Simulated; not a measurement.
# Sb4Co4, PBE: a self-consistent calculation at fixed positions

Program: an electronic-structure code (development build), plane waves with its own PAW datasets. The cell is a slab in vacuum. It was generated, and needn't be a real material.

## Input

Lengths are in Å, energies in eV and positions fractional. Keys for the starting density, mixing and convergence are left out.

```yaml
crystal:
  lattice:
    - [5.237903, 0.0, 0.0]
    - [-0.079458, 3.978464, 0.0]
    - [0.0, 0.0, 22.82710994]
  atoms:
    - { symbol: Sb, position: [0.271973, 0.925442, 0.47618354] }
    - { symbol: Sb, position: [0.269352, 0.456654, 0.62763574] }
    - { symbol: Sb, position: [0.745809, 0.413135, 0.42511185] }
    - { symbol: Sb, position: [0.76446, 0.940777, 0.57842727] }
    - { symbol: Co, position: [0.992039, 0.908436, 0.37236426] }
    - { symbol: Co, position: [0.988887, 0.451684, 0.52814049] }
    - { symbol: Co, position: [0.486436, 0.912726, 0.37542074] }
    - { symbol: Co, position: [0.50903, 0.432459, 0.52559967] }
kpoints:
  mp_grid: { grid: [4, 5, 1], shift: [0.5, 0.0, 0.0] }
magnetization:
  spin_polarized: false
scf:
  occupations: { method: methfessel_paxton, width: 0.2042 }
  lower_state_search: "off"
hamiltonian:
  pseudopotentials: { kind: paw }
  xc: pbe
efield:
  axis: 3
  dipole_correction: true
basis:
  ecutwfc: 420
```

## Result

- Free energy: -46438.2921 eV per cell, -5804.7865 eV per atom (its zero depends on the PAW datasets)
- Energy extrapolated to zero smearing: -46438.2835 eV per cell
- Valence electrons: 128
- k-points at the start of the run: 10
- Spin: not polarised

Electrons near each atom are the smooth valence density's integral over a sphere (radii in Å: Sb 1.40, Co 1.39). The spheres may overlap, only waves up to 11 Å⁻¹ are summed, and the values aren't ionic charges.

| Atom | Electrons |
|---|---|
| Sb 1 | 13.16 |
| Sb 2 | 12.93 |
| Sb 3 | 13.17 |
| Sb 4 | 13.09 |
| Co 5 | 16.32 |
| Co 6 | 16.77 |
| Co 7 | 16.41 |
| Co 8 | 16.84 |

Long-wave Fourier components of the smooth valence density, as its integral over the cell times exp(-iG·r), in electrons:

| h k l | d, Å | Re | Im |
|---|---|---|---|
| 0 0 1 | 22.827 | -108 | -9.64 |
| 0 0 2 | 11.414 | 60.4 | 11.7 |
| 0 0 3 | 7.609 | -10.6 | -3.38 |
| 0 0 4 | 5.707 | -17.7 | -11.8 |
| 1 0 0 | 5.237 | -2.37 | 1.56 |
| 1 0 1 | 5.104 | 8.17 | -2.84 |
| 1 0 -1 | 5.104 | -3.71 | -2.58 |
| 1 0 2 | 4.760 | -8.65 | 3.78 |
| 1 0 -2 | 4.760 | 4.98 | 5.01 |
| 0 0 5 | 4.565 | 16.8 | 26.0 |
| 1 0 3 | 4.314 | 2.59 | -0.72 |
| 1 0 -3 | 4.314 | 0.00 | -5.22 |
| 0 1 0 | 3.978 | -2.52 | 5.25 |
| 0 1 1 | 3.919 | 17.1 | -23.2 |

This state isn't known to be the ground state.
